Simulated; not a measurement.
# NiBe17O18, LDA +U: a self-consistent calculation at fixed positions

Program: an electronic-structure code (development build), plane waves with its own PAW datasets. The cell is a crystal's, with a point defect. It was generated, and needn't be a real material.

## Input

Lengths are in Å, energies in eV and positions fractional. Keys for the starting density, mixing and convergence are left out.

```yaml
crystal:
  lattice:
    - [8.15809101, 0.0, 0.0]
    - [-4.0790455, 7.06511406, 0.0]
    - [0.0, 0.0, 4.39177232]
  atoms:
    - { symbol: Ni, position: [0.111111111, 0.888888889, 0.0], spin: 2.0 }
    - { symbol: Be, position: [0.111111111, 0.222222222, 0.0] }
    - { symbol: Be, position: [0.111111111, 0.555555556, 0.0] }
    - { symbol: Be, position: [0.444444444, 0.888888889, 0.0] }
    - { symbol: Be, position: [0.444444444, 0.222222222, 0.0] }
    - { symbol: Be, position: [0.444444444, 0.555555556, 0.0] }
    - { symbol: Be, position: [0.777777778, 0.888888889, 0.0] }
    - { symbol: Be, position: [0.777777778, 0.222222222, 0.0] }
    - { symbol: Be, position: [0.777777778, 0.555555556, 0.0] }
    - { symbol: Be, position: [0.222222222, 0.777777778, 0.5] }
    - { symbol: Be, position: [0.222222222, 0.111111111, 0.5] }
    - { symbol: Be, position: [0.222222222, 0.444444444, 0.5] }
    - { symbol: Be, position: [0.555555556, 0.777777778, 0.5] }
    - { symbol: Be, position: [0.555555556, 0.111111111, 0.5] }
    - { symbol: Be, position: [0.555555556, 0.444444444, 0.5] }
    - { symbol: Be, position: [0.888888889, 0.777777778, 0.5] }
    - { symbol: Be, position: [0.888888889, 0.111111111, 0.5] }
    - { symbol: Be, position: [0.888888889, 0.444444444, 0.5] }
    - { symbol: O, position: [0.111111111, 0.888888889, 0.379] }
    - { symbol: O, position: [0.111111111, 0.222222222, 0.379] }
    - { symbol: O, position: [0.111111111, 0.555555556, 0.379] }
    - { symbol: O, position: [0.444444444, 0.888888889, 0.379] }
    - { symbol: O, position: [0.444444444, 0.222222222, 0.379] }
    - { symbol: O, position: [0.444444444, 0.555555556, 0.379] }
    - { symbol: O, position: [0.777777778, 0.888888889, 0.379] }
    - { symbol: O, position: [0.777777778, 0.222222222, 0.379] }
    - { symbol: O, position: [0.777777778, 0.555555556, 0.379] }
    - { symbol: O, position: [0.222222222, 0.777777778, 0.879] }
    - { symbol: O, position: [0.222222222, 0.111111111, 0.879] }
    - { symbol: O, position: [0.222222222, 0.444444444, 0.879] }
    - { symbol: O, position: [0.555555556, 0.777777778, 0.879] }
    - { symbol: O, position: [0.555555556, 0.111111111, 0.879] }
    - { symbol: O, position: [0.555555556, 0.444444444, 0.879] }
    - { symbol: O, position: [0.888888889, 0.777777778, 0.879] }
    - { symbol: O, position: [0.888888889, 0.111111111, 0.879] }
    - { symbol: O, position: [0.888888889, 0.444444444, 0.879] }
kpoints:
  mp_grid: { grid: [3, 3, 4], shift: [0.0, 0.0, 0.0] }
magnetization:
  spin_polarized: true
scf:
  occupations: { method: fermi_dirac, width: 0.012 }
hamiltonian:
  pseudopotentials: { kind: paw }
  xc: lda
  hubbard:
    projectors: all-electron-ortho-atomic
    sites: [{ species: Ni, l: d, u_eff: 4.67 }]
basis:
  ecutwfc: 420
```

## Result

- Free energy: -17316.0676 eV per cell, -481.0019 eV per atom (its zero depends on the PAW datasets)
- Energy extrapolated to zero smearing: -17316.0676 eV per cell
- Valence electrons: 160
- k-points at the start of the run: 19 (the crystal's symmetry wasn't imposed)
- Spin: collinear
- Total spin moment of the cell: about 2.0 μB

Electrons near each atom are the smooth valence density's integral over a sphere (radii in Å: Ni 1.38, Be 1.31, O 0.95). The spheres may overlap, only waves up to 11 Å⁻¹ are summed, and the values aren't ionic charges. The spin moments are the program's own, from other spheres that don't overlap.

| Atom | Electrons | Spin moment, μB |
|---|---|---|
| Ni 1 | 20.99 | 1.37 |
| Be 2 | 4.29 | 0.00 |
| Be 3 | 4.29 | 0.00 |
| Be 4 | 4.29 | 0.00 |
| Be 5 | 4.29 | 0.00 |
| Be 6 | 4.29 | 0.00 |
| Be 7 | 4.29 | 0.00 |
| Be 8 | 4.29 | 0.00 |
| Be 9 | 4.29 | 0.00 |
| Be 10 | 4.30 | 0.00 |
| Be 11 | 4.31 | 0.00 |
| Be 12 | 4.28 | 0.00 |
| Be 13 | 4.28 | 0.00 |
| Be 14 | 4.29 | 0.00 |
| Be 15 | 4.28 | 0.00 |
| Be 16 | 4.30 | 0.00 |
| Be 17 | 4.29 | 0.00 |
| Be 18 | 4.28 | 0.00 |
| O 19 | 6.01 | 0.08 |
| O 20 | 5.89 | 0.00 |
| O 21 | 5.89 | 0.00 |
| O 22 | 5.89 | 0.00 |
| O 23 | 5.89 | 0.00 |
| O 24 | 5.89 | 0.00 |
| O 25 | 5.89 | 0.00 |
| O 26 | 5.89 | 0.00 |
| O 27 | 5.89 | 0.00 |
| O 28 | 6.01 | 0.07 |
| O 29 | 6.02 | 0.05 |
| O 30 | 5.89 | 0.00 |
| O 31 | 5.89 | 0.01 |
| O 32 | 5.89 | 0.00 |
| O 33 | 5.89 | 0.00 |
| O 34 | 6.01 | 0.07 |
| O 35 | 5.89 | 0.00 |
| O 36 | 5.89 | 0.00 |

Eigenvalues of the Hubbard occupation matrices (spin up; spin down):

- Ni 1 3d: 0.98 0.98 0.98 0.99 0.99; 0.23 0.23 0.97 0.99 0.99

Long-wave Fourier components of the smooth valence density, as its integral over the cell times exp(-iG·r), in electrons:

| h k l | d, Å | Re | Im |
|---|---|---|---|
| 1 0 0 | 7.065 | 11.7 | -9.86 |
| 0 1 0 | 7.065 | 11.7 | 9.86 |
| 1 -1 0 | 7.065 | 2.67 | -15.1 |
| 0 0 1 | 4.392 | 14.4 | 0.02 |
| 1 1 0 | 4.079 | 14.2 | 0.03 |
| 2 -1 0 | 4.079 | -7.09 | -12.3 |
| 1 -2 0 | 4.079 | -7.10 | -12.2 |
| 1 0 1 | 3.730 | 10.7 | -8.95 |
| 1 0 -1 | 3.730 | 10.6 | -8.91 |
| 0 1 1 | 3.730 | 10.6 | 8.93 |
| 0 1 -1 | 3.730 | 10.6 | 8.94 |
| 1 -1 1 | 3.730 | 2.40 | -13.7 |
| 1 -1 -1 | 3.730 | 2.42 | -13.7 |
| 2 0 0 | 3.533 | 2.37 | -13.5 |

This state isn't known to be the ground state.
